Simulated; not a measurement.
# S8Ag4Au2P2, PBE: a self-consistent calculation at fixed positions

Program: an electronic-structure code (development build), plane waves with its own PAW datasets. The cell is a known structure type with other elements put in, then strained and with its atoms displaced. It was generated, and needn't be a real material.

## Input

Lengths are in Å, energies in eV and positions fractional. Keys for the starting density, mixing and convergence are left out.

```yaml
crystal:
  lattice:
    - [6.072101, 0.005384, -0.025393]
    - [0.005559, 6.29698, 0.050252]
    - [-0.614842, 0.068603, 8.687575]
  atoms:
    - { symbol: S, position: [0.897203, 0.498735, 0.230366] }
    - { symbol: S, position: [0.116394, 0.978235, 0.773099] }
    - { symbol: S, position: [0.119669, 0.498893, 0.774502] }
    - { symbol: S, position: [0.88712, 0.001871, 0.231138] }
    - { symbol: Ag, position: [0.424062, 0.247982, 0.15477] }
    - { symbol: Ag, position: [0.564871, 0.755387, 0.837362] }
    - { symbol: S, position: [0.285758, 0.24446, 0.513679] }
    - { symbol: S, position: [0.70064, 0.740869, 0.487775] }
    - { symbol: Au, position: [0.000191, 0.502918, 0.997532] }
    - { symbol: Au, position: [0.007751, 0.003801, 0.002146] }
    - { symbol: P, position: [0.292611, 0.261169, 0.739234] }
    - { symbol: P, position: [0.698521, 0.750225, 0.275624] }
    - { symbol: Ag, position: [0.788631, 0.25102, 0.540485] }
    - { symbol: Ag, position: [0.204969, 0.749022, 0.458584] }
    - { symbol: S, position: [0.560631, 0.259828, 0.838818] }
    - { symbol: S, position: [0.430603, 0.756737, 0.148329] }
kpoints:
  mp_grid: { grid: [3, 3, 2], shift: [0.5, 0.0, 0.0] }
magnetization:
  spin_polarized: false
scf:
  occupations: { method: fermi_dirac }
  lower_state_search: "off"
hamiltonian:
  pseudopotentials: { kind: paw }
  xc: pbe
basis:
  ecutwfc: 420
```

## Result

- Free energy: -65384.9448 eV per cell, -4086.5590 eV per atom (its zero depends on the PAW datasets)
- Energy extrapolated to zero smearing: -65384.9112 eV per cell
- Valence electrons: 172
- k-points at the start of the run: 10
- Spin: not polarised

Electrons near each atom are the smooth valence density's integral over a sphere (radii in Å: S 1.32, Ag 1.40, Au 1.40, P 1.39). The spheres may overlap, only waves up to 11 Å⁻¹ are summed, and the values aren't ionic charges.

| Atom | Electrons |
|---|---|
| S 1 | 5.71 |
| S 2 | 5.67 |
| S 3 | 6.00 |
| S 4 | 5.74 |
| Ag 5 | 17.75 |
| Ag 6 | 17.75 |
| S 7 | 5.49 |
| S 8 | 5.64 |
| Au 9 | 18.22 |
| Au 10 | 18.19 |
| P 11 | 6.53 |
| P 12 | 6.33 |
| Ag 13 | 17.73 |
| Ag 14 | 17.74 |
| S 15 | 5.74 |
| S 16 | 5.57 |

Long-wave Fourier components of the smooth valence density, as its integral over the cell times exp(-iG·r), in electrons:

| h k l | d, Å | Re | Im |
|---|---|---|---|
| 0 0 1 | 8.684 | 17.5 | 0.70 |
| 0 1 0 | 6.296 | 0.08 | 0.42 |
| 1 0 0 | 6.055 | 12.5 | -2.65 |
| 1 0 -1 | 5.151 | 11.1 | -1.01 |
| 0 1 1 | 5.137 | -4.00 | -1.44 |
| 0 1 -1 | 5.059 | 5.31 | 0.13 |
| 1 0 1 | 4.801 | 3.01 | -3.82 |
| 1 1 0 | 4.371 | 6.08 | -0.62 |
| 1 -1 0 | 4.358 | -7.43 | -0.60 |
| 0 0 2 | 4.342 | 27.8 | 0.28 |
| 1 -1 -1 | 4.000 | 41.7 | 0.49 |
| 1 1 -1 | 3.973 | -41.8 | -0.88 |
| 1 1 1 | 3.839 | -8.95 | 0.06 |
| 1 -1 1 | 3.798 | 7.69 | -1.03 |

This state isn't known to be the ground state.
